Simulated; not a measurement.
# Ga8Sm4Li4, r2SCAN: a self-consistent calculation at fixed positions

Program: an electronic-structure code (development build), plane waves with its own PAW datasets. The cell is a known structure type with other elements put in, then strained and with its atoms displaced. It was generated, and needn't be a real material.

## Input

Lengths are in Å, energies in eV and positions fractional. Keys for the starting density, mixing and convergence are left out.

```yaml
crystal:
  lattice:
    - [7.533358, -0.002383, 0.005444]
    - [-0.001198, 3.78867, 0.00245]
    - [0.00738, 0.006609, 10.201786]
  atoms:
    - { symbol: Ga, position: [0.230387, 0.244484, 0.064353] }
    - { symbol: Ga, position: [0.271159, 0.759586, 0.572858] }
    - { symbol: Ga, position: [0.738429, 0.258991, 0.429028] }
    - { symbol: Ga, position: [0.769405, 0.746795, 0.935886] }
    - { symbol: Ga, position: [0.150301, 0.24905, 0.689884] }
    - { symbol: Ga, position: [0.344773, 0.755909, 0.192363] }
    - { symbol: Ga, position: [0.648163, 0.248607, 0.813112] }
    - { symbol: Ga, position: [0.843789, 0.739277, 0.317938] }
    - { symbol: Sm, position: [0.147038, 0.245145, 0.363881] }
    - { symbol: Sm, position: [0.363795, 0.75374, 0.866121] }
    - { symbol: Sm, position: [0.64656, 0.240168, 0.128535] }
    - { symbol: Sm, position: [0.863461, 0.753722, 0.631848] }
    - { symbol: Li, position: [0.487617, 0.248231, 0.60917] }
    - { symbol: Li, position: [0.012346, 0.739456, 0.105435] }
    - { symbol: Li, position: [0.99245, 0.2592, 0.889696] }
    - { symbol: Li, position: [0.510948, 0.747346, 0.388868] }
kpoints:
  mp_grid: { grid: [3, 5, 2], shift: [0.0, 0.5, 0.0] }
magnetization:
  spin_polarized: false
scf:
  occupations: { method: fermi_dirac, width: 0.0733 }
  lower_state_search: standard
hamiltonian:
  pseudopotentials: { kind: paw }
  xc: r2scan
basis:
  ecutwfc: 500
```

## Result

- Free energy: -64160.6735 eV per cell, -4010.0421 eV per atom (its zero depends on the PAW datasets)
- Energy extrapolated to zero smearing: -64160.4591 eV per cell
- Valence electrons: 180
- k-points at the start of the run: 16
- Spin: not polarised

Electrons near each atom are the smooth valence density's integral over a sphere (radii in Å: Ga 1.40, Sm 1.40, Li 1.40). The spheres may overlap, only waves up to 11 Å⁻¹ are summed, and the values aren't ionic charges.

| Atom | Electrons |
|---|---|
| Ga 1 | 12.30 |
| Ga 2 | 12.32 |
| Ga 3 | 12.39 |
| Ga 4 | 12.33 |
| Ga 5 | 12.35 |
| Ga 6 | 12.32 |
| Ga 7 | 12.32 |
| Ga 8 | 12.38 |
| Sm 9 | 13.76 |
| Sm 10 | 13.76 |
| Sm 11 | 13.75 |
| Sm 12 | 13.76 |
| Li 13 | 3.05 |
| Li 14 | 3.04 |
| Li 15 | 3.07 |
| Li 16 | 3.06 |

Long-wave Fourier components of the smooth valence density, as its integral over the cell times exp(-iG·r), in electrons:

| h k l | d, Å | Re | Im |
|---|---|---|---|
| 0 0 1 | 10.202 | 0.41 | 0.32 |
| 1 0 0 | 7.533 | 0.23 | -0.09 |
| 1 0 1 | 6.064 | -19.4 | -0.13 |
| 1 0 -1 | 6.056 | -20.9 | 0.71 |
| 0 0 2 | 5.101 | -5.25 | 1.06 |
| 1 0 2 | 4.227 | -21.6 | 1.38 |
| 1 0 -2 | 4.221 | 22.8 | 3.44 |
| 0 1 0 | 3.789 | 1.22 | 0.00 |
| 2 0 0 | 3.767 | -53.6 | 1.09 |
| 0 1 1 | 3.553 | -3.36 | -0.68 |
| 0 1 -1 | 3.550 | 4.47 | -1.50 |
| 2 0 1 | 3.535 | 1.39 | 0.98 |
| 2 0 -1 | 3.532 | -1.22 | -5.74 |
| 0 0 3 | 3.401 | 4.01 | -0.54 |

This state isn't known to be the ground state.
